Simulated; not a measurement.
# Mo4Fe8, r2SCAN: a self-consistent calculation at fixed positions

Program: an electronic-structure code (development build), plane waves with its own PAW datasets. The cell is a crystal's, with a point defect. It was generated, and needn't be a real material.

## Input

Lengths are in Å, energies in eV and positions fractional. Keys for the starting density, mixing and convergence are left out.

```yaml
crystal:
  lattice:
    - [4.66649, -0.015945, -0.078464]
    - [-2.347054, 4.043947, 0.074084]
    - [-0.130396, 0.06688, 7.729284]
  atoms:
    - { symbol: Mo, position: [0.333471, 0.665482, 0.569779] }
    - { symbol: Fe, position: [0.674235, 0.330711, 0.07028] }
    - { symbol: Mo, position: [0.341427, 0.655121, 0.931237] }
    - { symbol: Mo, position: [0.674592, 0.343375, 0.432796] }
    - { symbol: Mo, position: [0.008048, 0.00224, 0.505866] }
    - { symbol: Fe, position: [0.979296, 0.990452, 0.991037] }
    - { symbol: Fe, position: [0.17876, 0.339585, 0.251331] }
    - { symbol: Fe, position: [0.817964, 0.16258, 0.745] }
    - { symbol: Fe, position: [0.645111, 0.815785, 0.24759] }
    - { symbol: Fe, position: [0.842199, 0.663238, 0.752401] }
    - { symbol: Fe, position: [0.175149, 0.821048, 0.255567] }
    - { symbol: Fe, position: [0.338946, 0.164101, 0.75224] }
kpoints:
  mp_grid: { grid: [5, 5, 3], shift: [0.5, 0.5, 0.0] }
magnetization:
  spin_polarized: false
scf:
  occupations: { method: fermi_dirac }
  lower_state_search: "off"
hamiltonian:
  pseudopotentials: { kind: paw }
  xc: r2scan
basis:
  ecutwfc: 500
```

## Result

- Free energy: -55750.5080 eV per cell, -4645.8757 eV per atom (its zero depends on the PAW datasets)
- Energy extrapolated to zero smearing: -55750.1961 eV per cell
- Valence electrons: 184
- k-points at the start of the run: 38
- Spin: not polarised

Electrons near each atom are the smooth valence density's integral over a sphere (radii in Å: Mo 1.40, Fe 1.40). The spheres may overlap, only waves up to 11 Å⁻¹ are summed, and the values aren't ionic charges.

| Atom | Electrons |
|---|---|
| Mo 1 | 12.88 |
| Fe 2 | 15.63 |
| Mo 3 | 12.62 |
| Mo 4 | 12.82 |
| Mo 5 | 13.47 |
| Fe 6 | 16.24 |
| Fe 7 | 16.49 |
| Fe 8 | 16.62 |
| Fe 9 | 16.49 |
| Fe 10 | 16.62 |
| Fe 11 | 16.43 |
| Fe 12 | 16.61 |

Long-wave Fourier components of the smooth valence density, as its integral over the cell times exp(-iG·r), in electrons:

| h k l | d, Å | Re | Im |
|---|---|---|---|
| 0 0 1 | 7.725 | 4.10 | 0.36 |
| 1 -1 0 | 4.050 | 11.8 | -1.76 |
| 0 1 0 | 4.035 | 11.4 | -0.86 |
| 1 0 0 | 4.027 | 11.4 | 3.50 |
| 0 0 2 | 3.863 | -28.2 | -1.50 |
| 1 -1 -1 | 3.644 | -6.54 | -2.30 |
| 0 1 1 | 3.602 | 10.4 | 2.17 |
| 1 0 -1 | 3.602 | 10.4 | 2.13 |
| 0 1 -1 | 3.552 | -6.88 | -6.61 |
| 1 0 1 | 3.542 | -8.29 | 8.51 |
| 1 -1 1 | 3.532 | 11.9 | 0.68 |
| 1 -1 -2 | 2.849 | 0.62 | -4.43 |
| 1 0 -2 | 2.817 | -4.05 | 2.49 |
| 0 1 2 | 2.814 | -5.49 | -1.70 |

This state isn't known to be the ground state.
